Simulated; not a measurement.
# Pd4V2, r2SCAN with spin-orbit coupling: a self-consistent calculation at fixed positions

Program: an electronic-structure code (development build), plane waves with its own PAW datasets. The cell is a known structure type with other elements put in, at an estimated volume. It was generated, and needn't be a real material.

## Input

Lengths are in Å, energies in eV and positions fractional. Keys for the starting density, mixing and convergence are left out.

```yaml
crystal:
  lattice:
    - [-4.381986, 0.0, 0.0]
    - [0.0, 0.0, 4.499862]
    - [0.0, 3.96755, 2.249931]
  atoms:
    - { symbol: Pd, position: [0.5, 0.83, 0.34], spin: 1, spin_axis: [0.0, 0.86987, 0.49329] }
    - { symbol: Pd, position: [0.5, 0.17, 0.66], spin: 1, spin_axis: [0.0, 0.86987, 0.49329] }
    - { symbol: Pd, position: [0.0, 0.39, 0.34], spin: 1, spin_axis: [0.0, 0.86987, 0.49329] }
    - { symbol: Pd, position: [0.0, 0.73, 0.66], spin: 1, spin_axis: [0.0, 0.86987, 0.49329] }
    - { symbol: V, position: [0.0, 0.06, 0.0], spin: 2, spin_axis: [0.0, 0.86987, 0.49329] }
    - { symbol: V, position: [0.5, 0.5, 0.0], spin: 2, spin_axis: [0.0, 0.86987, 0.49329] }
kpoints:
  mp_grid: { grid: [4, 5, 5], shift: [0.0, 0.0, 0.5] }
magnetization:
  noncollinear: true
  spin_orbit: true
scf:
  occupations: { method: fermi_dirac }
hamiltonian:
  pseudopotentials: { kind: paw_fr }
  xc: r2scan
basis:
  ecutwfc: 500
```

## Result

- Free energy: -33746.9190 eV per cell, -5624.4865 eV per atom (its zero depends on the PAW datasets)
- Energy extrapolated to zero smearing: -33746.8492 eV per cell
- Valence electrons: 98
- k-points at the start of the run: 39
- Spin: spinor wavefunctions
- Total spin moment of the cell: about (0.0, 1.3, 0.8) μB

Electrons near each atom are the smooth valence density's integral over a sphere (radii in Å: Pd 1.40, V 1.40). The spheres may overlap, only waves up to 11 Å⁻¹ are summed, and the values aren't ionic charges. The spin moments are the program's own, under a smooth weight round each atom that overlaps its neighbours', so an atom can show some of a neighbour's spin and they needn't add up to the total.

| Atom | Electrons | Spin moment (x, y, z), μB |
|---|---|---|
| Pd 1 | 17.81 | 0.00, 0.02, 0.01 |
| Pd 2 | 17.81 | 0.00, 0.02, 0.01 |
| Pd 3 | 17.81 | 0.00, 0.02, 0.01 |
| Pd 4 | 17.81 | 0.00, 0.02, 0.01 |
| V 5 | 12.42 | 0.00, 0.54, 0.30 |
| V 6 | 12.42 | 0.00, 0.54, 0.30 |

Long-wave Fourier components of the smooth valence density, as the integral over the cell of the density times exp(-iG·r), in electrons:

| h k l | d, Å | Re | Im |
|---|---|---|---|
| 0 0 1 | 3.968 | -10.0 | 0.00 |
| 0 1 0 | 3.914 | 0.24 | 1.29 |
| 0 1 1 | 3.914 | 0.24 | 1.29 |
| 1 1 0 | 2.919 | -5.54 | 1.06 |
| 1 1 1 | 2.919 | -5.54 | 1.06 |
| 1 -1 0 | 2.919 | -5.54 | -1.06 |
| 1 -1 -1 | 2.919 | -5.54 | -1.06 |
| 0 1 2 | 2.280 | -1.69 | -8.87 |
| 0 1 -1 | 2.280 | -1.69 | -8.87 |
| 0 2 1 | 2.250 | 41.2 | -16.3 |
| 2 0 0 | 2.191 | 46.1 | 0.00 |
| 1 1 2 | 2.023 | 39.9 | -7.62 |
| 1 1 -1 | 2.023 | 39.9 | -7.62 |
| 1 -1 1 | 2.023 | 39.9 | 7.62 |

This state isn't known to be the ground state.
